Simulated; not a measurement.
# Ba2Cd2Sb2Cl2, r2SCAN: a self-consistent calculation at fixed positions

Program: an electronic-structure code (development build), plane waves with its own PAW datasets. The cell is a known structure type with other elements put in, at an estimated volume. It was generated, and needn't be a real material.

## Input

Lengths are in Å, energies in eV and positions fractional. Keys for the starting density, mixing and convergence are left out.

```yaml
crystal:
  lattice:
    - [4.769348, 0.0, 0.0]
    - [0.0, 4.769348, 0.0]
    - [0.0, 0.0, 10.144446]
  atoms:
    - { symbol: Ba, position: [0.25, 0.25, 0.35865] }
    - { symbol: Ba, position: [0.75, 0.75, 0.64135] }
    - { symbol: Cd, position: [0.25, 0.75, 0.0] }
    - { symbol: Cd, position: [0.75, 0.25, 0.0] }
    - { symbol: Sb, position: [0.25, 0.25, 0.81486] }
    - { symbol: Sb, position: [0.75, 0.75, 0.18514] }
    - { symbol: Cl, position: [0.25, 0.75, 0.5] }
    - { symbol: Cl, position: [0.75, 0.25, 0.5] }
kpoints:
  mp_grid: { grid: [4, 4, 2], shift: [0.0, 0.0, 0.0] }
magnetization:
  spin_polarized: false
scf:
  occupations: { method: fermi_dirac }
  lower_state_search: "off"
hamiltonian:
  pseudopotentials: { kind: paw }
  xc: r2scan
basis:
  ecutwfc: 500
```

## Result

- Free energy: -43640.8823 eV per cell, -5455.1103 eV per atom (its zero depends on the PAW datasets)
- Energy extrapolated to zero smearing: -43640.8773 eV per cell
- Valence electrons: 104
- k-points at the start of the run: 12
- Spin: not polarised

Electrons near each atom are the smooth valence density's integral over a sphere (radii in Å: Ba 1.40, Cd 1.40, Sb 1.40, Cl 1.28). The spheres may overlap, only waves up to 11 Å⁻¹ are summed, and the values aren't ionic charges.

| Atom | Electrons |
|---|---|
| Ba 1 | 7.45 |
| Ba 2 | 7.45 |
| Cd 3 | 18.62 |
| Cd 4 | 18.62 |
| Sb 5 | 13.14 |
| Sb 6 | 13.14 |
| Cl 7 | 6.42 |
| Cl 8 | 6.42 |

Long-wave Fourier components of the smooth valence density, as its integral over the cell times exp(-iG·r), in electrons:

| h k l | d, Å | Re | Im |
|---|---|---|---|
| 0 0 1 | 10.144 | 25.3 | 0.00 |
| 0 0 2 | 5.072 | 25.7 | 0.00 |
| 0 1 1 | 4.316 | 12.3 | 0.00 |
| 0 1 -1 | 4.316 | -12.3 | 0.00 |
| 1 0 1 | 4.316 | 12.3 | 0.00 |
| 1 0 -1 | 4.316 | -12.3 | 0.00 |
| 0 1 2 | 3.475 | 23.1 | 0.00 |
| 0 1 -2 | 3.475 | -23.1 | 0.00 |
| 1 0 2 | 3.475 | 23.1 | 0.00 |
| 1 0 -2 | 3.475 | -23.1 | 0.00 |
| 0 0 3 | 3.381 | 9.73 | 0.00 |
| 1 1 0 | 3.372 | 9.35 | 0.00 |
| 1 -1 0 | 3.372 | -9.35 | 0.00 |
| 1 1 1 | 3.200 | 17.7 | 0.00 |

This state isn't known to be the ground state.
